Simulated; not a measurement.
# Ba2NH, LDA with spin-orbit coupling: a self-consistent calculation at fixed positions

Program: an electronic-structure code (development build), plane waves with its own PAW datasets. The cell is a crystal's, with a point defect. It was generated, and needn't be a real material.

## Input

Lengths are in Å, energies in eV and positions fractional. Keys for the starting density, mixing and convergence are left out.

```yaml
crystal:
  lattice:
    - [4.12527, -0.115749, -0.158402]
    - [-2.162876, 3.736496, 0.089161]
    - [-0.201937, -2.432896, 6.74709]
  atoms:
    - { symbol: Ba, position: [0.494957, 0.000535, 0.527219] }
    - { symbol: Ba, position: [0.289151, 0.500063, 0.735756] }
    - { symbol: "N", position: [0.799798, 0.52618, 0.289144] }
    - { symbol: H, position: [0.923777, 0.930159, 0.975809] }
kpoints:
  mp_grid: { grid: [5, 5, 3], shift: [0.0, 0.5, 0.0] }
magnetization:
  noncollinear: true
  spin_orbit: true
scf:
  occupations: { method: gaussian, width: 0.1342 }
hamiltonian:
  pseudopotentials: { kind: paw_fr }
  xc: lda
basis:
  ecutwfc: 420
```

## Result

- Free energy: -11951.7416 eV per cell, -2987.9354 eV per atom (its zero depends on the PAW datasets)
- Energy extrapolated to zero smearing: -11951.7271 eV per cell
- Valence electrons: 26
- k-points at the start of the run: 38
- Spin: spinor wavefunctions, with every site's spin moment under 0.01 μB

Electrons near each atom are the smooth valence density's integral over a sphere (radii in Å: Ba 1.40, N 1.02, H 0.66). The spheres may overlap, only waves up to 11 Å⁻¹ are summed, and the values aren't ionic charges.

| Atom | Electrons |
|---|---|
| Ba 1 | 7.71 |
| Ba 2 | 7.67 |
| N 3 | 4.28 |
| H 4 | 0.52 |

Long-wave Fourier components of the smooth valence density, as its integral over the cell times exp(-iG·r), in electrons:

| h k l | d, Å | Re | Im |
|---|---|---|---|
| 0 0 1 | 6.738 | -8.58 | 4.53 |
| 1 -1 0 | 3.662 | -3.23 | 0.48 |
| 0 1 -1 | 3.614 | -2.90 | 0.12 |
| 0 1 0 | 3.456 | -2.92 | 0.93 |
| 1 0 0 | 3.418 | -3.28 | -0.29 |
| 1 0 -1 | 3.382 | -2.70 | 2.70 |
| 1 -1 1 | 3.378 | -2.57 | 1.61 |
| 0 0 2 | 3.369 | -2.69 | -0.42 |
| 1 -1 -1 | 3.078 | 11.1 | -0.19 |
| 0 1 -2 | 2.969 | 10.3 | 1.68 |
| 1 0 1 | 2.797 | 8.85 | -2.13 |
| 1 0 -2 | 2.739 | -0.23 | -1.43 |
| 0 1 1 | 2.722 | -0.73 | 0.85 |
| 1 -1 2 | 2.628 | -0.28 | 0.78 |

A later search on this cell and these settings reached a state 11 meV per atom lower, so the state above isn't the ground state.
